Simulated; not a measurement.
# Re, r2SCAN: a self-consistent calculation at fixed positions

Program: an electronic-structure code (development build), plane waves with its own PAW datasets. The system is an isolated atom, molecule or cluster in a periodic box.

## Input

Lengths are in Å, energies in eV and positions fractional. Keys for the starting density, mixing and convergence are left out.

```yaml
crystal:
  lattice:
    - [9.749939, 0.0, 0.0]
    - [0.0, 9.748866, 0.0]
    - [0.0, 0.0, 9.576975]
  atoms:
    - { symbol: Re, position: [0.5, 0.5, 0.5], spin: 5.0 }
kpoints:
  mp_grid: { grid: [1, 1, 1], shift: [0.0, 0.0, 0.0] }
magnetization:
  spin_polarized: true
scf:
  occupations: { method: fermi_dirac }
hamiltonian:
  pseudopotentials: { kind: paw }
  xc: r2scan
basis:
  ecutwfc: 500
```

## Result

- Free energy: -10873.2782 eV per cell, -10873.2782 eV per atom (its zero depends on the PAW datasets)
- Energy extrapolated to zero smearing: -10873.2782 eV per cell
- Valence electrons: 15
- k-points at the start of the run: 1
- Spin: collinear
- Total spin moment of the cell: about 5.0 μB

Electrons near each atom are the smooth valence density's integral over a sphere (radii in Å: Re 1.40). The spheres may overlap, only waves up to 11 Å⁻¹ are summed, and the values aren't ionic charges. The spin moments are the program's own, from other spheres that don't overlap.

| Atom | Electrons | Spin moment, μB |
|---|---|---|
| Re 1 | 12.92 | 5.00 |

Long-wave Fourier components of the smooth valence density, as its integral over the cell times exp(-iG·r), in electrons:

| h k l | d, Å | Re | Im |
|---|---|---|---|
| 1 0 0 | 9.750 | -14.0 | 0.00 |
| 0 1 0 | 9.749 | -14.0 | 0.00 |
| 0 0 1 | 9.577 | -13.9 | 0.00 |
| 1 1 0 | 6.894 | 13.1 | 0.00 |
| 1 -1 0 | 6.894 | 13.1 | 0.00 |
| 1 0 1 | 6.832 | 13.0 | 0.00 |
| 1 0 -1 | 6.832 | 13.0 | 0.00 |
| 0 1 1 | 6.832 | 13.0 | 0.00 |
| 0 1 -1 | 6.832 | 13.0 | 0.00 |
| 1 1 1 | 5.595 | -12.2 | 0.00 |
| 1 1 -1 | 5.595 | -12.2 | 0.00 |
| 1 -1 1 | 5.595 | -12.2 | 0.00 |
| 1 -1 -1 | 5.595 | -12.2 | 0.00 |
| 2 0 0 | 4.875 | 11.6 | 0.00 |

This state isn't known to be the ground state.
